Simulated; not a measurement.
# CsCrP2S7, PBE: a self-consistent calculation at fixed positions

Program: an electronic-structure code (development build), plane waves with its own PAW datasets. The cell is disordered. It was generated, and needn't be a real material.

## Input

Lengths are in Å, energies in eV and positions fractional. Keys for the starting density, mixing and convergence are left out.

```yaml
crystal:
  lattice:
    - [5.882298, 0.224551, 0.01149]
    - [-0.772422, 5.401889, 0.453598]
    - [-1.165703, -1.150946, 8.770323]
  atoms:
    - { symbol: Cs, position: [0.16825, 0.04241, 0.632587] }
    - { symbol: Cr, position: [0.954292, 0.133507, 0.161776] }
    - { symbol: P, position: [0.437778, 0.51779, 0.316283] }
    - { symbol: P, position: [0.354838, 0.303267, 0.019174] }
    - { symbol: S, position: [0.956037, 0.544074, 0.366473] }
    - { symbol: S, position: [0.713114, 0.02061, 0.862776] }
    - { symbol: S, position: [0.114018, 0.663283, 0.11173] }
    - { symbol: S, position: [0.880944, 0.566984, 0.84012] }
    - { symbol: S, position: [0.536097, 0.028533, 0.330685] }
    - { symbol: S, position: [0.687968, 0.401182, 0.568472] }
    - { symbol: S, position: [0.554347, 0.762815, 0.079388] }
kpoints:
  mp_grid: { grid: [3, 4, 2], shift: [0.5, 0.0, 0.0] }
magnetization:
  spin_polarized: false
scf:
  occupations: { method: fermi_dirac }
  lower_state_search: "off"
hamiltonian:
  pseudopotentials: { kind: paw }
  xc: pbe
basis:
  ecutwfc: 420
```

## Result

- Free energy: -16866.5480 eV per cell, -1533.3225 eV per atom (its zero depends on the PAW datasets)
- Energy extrapolated to zero smearing: -16866.3204 eV per cell
- Valence electrons: 75
- k-points at the start of the run: 14
- Spin: not polarised

Electrons near each atom are the smooth valence density's integral over a sphere (radii in Å: Cs 1.40, Cr 1.40, P 1.39, S 1.32). The spheres may overlap, only waves up to 11 Å⁻¹ are summed, and the values aren't ionic charges.

| Atom | Electrons |
|---|---|
| Cs 1 | 6.69 |
| Cr 2 | 12.58 |
| P 3 | 3.94 |
| P 4 | 3.91 |
| S 5 | 4.99 |
| S 6 | 4.94 |
| S 7 | 5.05 |
| S 8 | 4.93 |
| S 9 | 4.99 |
| S 10 | 5.00 |
| S 11 | 4.99 |

Long-wave Fourier components of the smooth valence density, as its integral over the cell times exp(-iG·r), in electrons:

| h k l | d, Å | Re | Im |
|---|---|---|---|
| 0 0 1 | 8.834 | 8.49 | -13.9 |
| 1 0 0 | 5.800 | 8.82 | 6.77 |
| 0 1 0 | 5.442 | 3.99 | -6.02 |
| 1 0 -1 | 5.186 | 5.90 | 4.08 |
| 0 1 -1 | 4.722 | 5.56 | 2.65 |
| 1 0 1 | 4.569 | 2.29 | -1.46 |
| 0 1 1 | 4.549 | 2.01 | 1.41 |
| 0 0 2 | 4.417 | -3.99 | -8.95 |
| 1 -1 0 | 4.201 | -0.30 | 3.87 |
| 1 -1 -1 | 3.897 | -9.87 | 12.0 |
| 1 0 -2 | 3.772 | 0.51 | 7.39 |
| 1 1 0 | 3.771 | 2.74 | -4.80 |
| 1 -1 1 | 3.699 | 15.4 | 13.0 |
| 1 1 -1 | 3.626 | 0.22 | 8.62 |

This state isn't known to be the ground state.
